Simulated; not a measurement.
# Cl6Ga2, PBE: a self-consistent calculation at fixed positions

Program: an electronic-structure code (development build), plane waves with its own PAW datasets. The cell matches entry 8103997 of the Crystallography Open Database, at 1.032 times its volume per atom.

## Input

Lengths are in Å, energies in eV and positions fractional. Keys for the starting density, mixing and convergence are left out.

```yaml
crystal:
  lattice:
    - [0.0, 6.928171, 0.0]
    - [6.037767, -3.464085, 0.0]
    - [-1.880895, 3.464085, -5.787029]
  atoms:
    - { symbol: Cl, position: [0.7369, 0.0, 0.0] }
    - { symbol: Cl, position: [0.2631, 0.0, 0.0] }
    - { symbol: Cl, position: [0.30765, 0.1744, 0.5591] }
    - { symbol: Cl, position: [0.69235, 0.8256, 0.4409] }
    - { symbol: Cl, position: [0.17873, 0.55276, 0.1953] }
    - { symbol: Cl, position: [0.82127, 0.44724, 0.8047] }
    - { symbol: Ga, position: [0.34131, 0.91264, 0.23002] }
    - { symbol: Ga, position: [0.65869, 0.08736, 0.76998] }
kpoints:
  mp_grid: { grid: [3, 3, 3], shift: [0.0, 0.5, 0.0] }
magnetization:
  spin_polarized: false
scf:
  occupations: { method: fermi_dirac }
  lower_state_search: "off"
hamiltonian:
  pseudopotentials: { kind: paw }
  xc: pbe
basis:
  ecutwfc: 420
```

## Result

- Free energy: -14051.8393 eV per cell, -1756.4799 eV per atom (its zero depends on the PAW datasets)
- Energy extrapolated to zero smearing: -14051.8393 eV per cell
- Valence electrons: 68
- k-points at the start of the run: 10
- Spin: not polarised

Electrons near each atom are the smooth valence density's integral over a sphere (radii in Å: Cl 1.28, Ga 1.40). The spheres may overlap, only waves up to 11 Å⁻¹ are summed, and the values aren't ionic charges.

| Atom | Electrons |
|---|---|
| Cl 1 | 6.23 |
| Cl 2 | 6.23 |
| Cl 3 | 6.23 |
| Cl 4 | 6.23 |
| Cl 5 | 6.24 |
| Cl 6 | 6.24 |
| Ga 7 | 12.38 |
| Ga 8 | 12.38 |

Long-wave Fourier components of the smooth valence density, as its integral over the cell times exp(-iG·r), in electrons:

| h k l | d, Å | Re | Im |
|---|---|---|---|
| 0 0 1 | 5.787 | 7.36 | 0.00 |
| 0 1 0 | 5.742 | 25.0 | 0.00 |
| 1 0 0 | 5.659 | -12.3 | 0.00 |
| 1 -1 1 | 5.659 | -12.3 | 0.00 |
| 1 -1 0 | 4.967 | -21.0 | 0.00 |
| 1 0 1 | 4.967 | -21.0 | 0.00 |
| 0 1 -1 | 4.904 | -13.1 | 0.00 |
| 0 1 1 | 3.562 | 19.5 | 0.00 |
| 1 0 -1 | 3.500 | 22.4 | 0.00 |
| 1 -1 2 | 3.500 | 22.4 | 0.00 |
| 1 1 0 | 3.480 | -10.4 | 0.00 |
| 1 -2 1 | 3.480 | -10.4 | 0.00 |
| 2 -1 1 | 3.464 | 27.6 | 0.00 |
| 1 -1 -1 | 3.021 | -7.64 | 0.00 |

This state isn't known to be the ground state.
